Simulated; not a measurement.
# F6CaPb, r2SCAN with spin-orbit coupling: a self-consistent calculation at fixed positions

Program: an electronic-structure code (development build), plane waves with its own PAW datasets. The cell is strained, with displaced atoms. It was generated, and needn't be a real material.

## Input

Lengths are in Å, energies in eV and positions fractional. Keys for the starting density, mixing and convergence are left out.

```yaml
crystal:
  lattice:
    - [-0.075508, 4.14944, 4.060304]
    - [4.076117, -0.024818, 4.009614]
    - [4.085373, 4.108006, -0.034074]
  atoms:
    - { symbol: F, position: [0.71242, 0.281278, 0.241069] }
    - { symbol: F, position: [0.257752, 0.782799, 0.199442] }
    - { symbol: F, position: [0.259115, 0.7248, 0.740538] }
    - { symbol: F, position: [0.762434, 0.229438, 0.764929] }
    - { symbol: F, position: [0.253087, 0.234186, 0.752717] }
    - { symbol: F, position: [0.74691, 0.721856, 0.243296] }
    - { symbol: Ca, position: [0.513163, 0.509219, 0.484375] }
    - { symbol: Pb, position: [0.972331, 0.999735, 0.000739] }
kpoints:
  mp_grid: { grid: [4, 4, 4], shift: [0.5, 0.0, 0.5] }
magnetization:
  noncollinear: true
  spin_orbit: true
scf:
  occupations: { method: fermi_dirac }
hamiltonian:
  pseudopotentials: { kind: paw_fr }
  xc: r2scan
basis:
  ecutwfc: 500
```

## Result

- Free energy: -18569.7543 eV per cell, -2321.2193 eV per atom (its zero depends on the PAW datasets)
- Energy extrapolated to zero smearing: -18569.7543 eV per cell
- Valence electrons: 66
- k-points at the start of the run: 32
- Spin: spinor wavefunctions, with every site's spin moment under 0.01 μB

Electrons near each atom are the smooth valence density's integral over a sphere (radii in Å: F 0.96, Ca 1.40, Pb 1.40). The spheres may overlap, only waves up to 11 Å⁻¹ are summed, and the values aren't ionic charges.

| Atom | Electrons |
|---|---|
| F 1 | 6.77 |
| F 2 | 6.74 |
| F 3 | 6.77 |
| F 4 | 6.83 |
| F 5 | 6.74 |
| F 6 | 6.84 |
| Ca 7 | 9.57 |
| Pb 8 | 12.39 |

Long-wave Fourier components of the smooth valence density, as its integral over the cell times exp(-iG·r), in electrons:

| h k l | d, Å | Re | Im |
|---|---|---|---|
| 1 0 0 | 4.803 | 0.57 | 2.05 |
| 0 0 1 | 4.739 | 5.68 | -0.43 |
| 0 1 0 | 4.723 | 2.01 | 0.33 |
| 1 1 1 | 4.686 | 1.64 | 1.71 |
| 1 0 1 | 4.141 | 28.9 | 3.06 |
| 0 1 1 | 4.117 | 28.7 | 2.56 |
| 1 1 0 | 4.051 | 28.3 | -1.44 |
| 1 -1 0 | 2.943 | 2.50 | -1.26 |
| 1 0 -1 | 2.918 | 1.33 | -1.76 |
| 2 1 1 | 2.901 | 1.29 | 3.00 |
| 1 1 2 | 2.897 | 2.15 | -0.06 |
| 0 1 -1 | 2.890 | 2.54 | -1.47 |
| 1 2 1 | 2.858 | 2.29 | -3.83 |
| 2 0 1 | 2.509 | -4.82 | 1.80 |

This state isn't known to be the ground state.
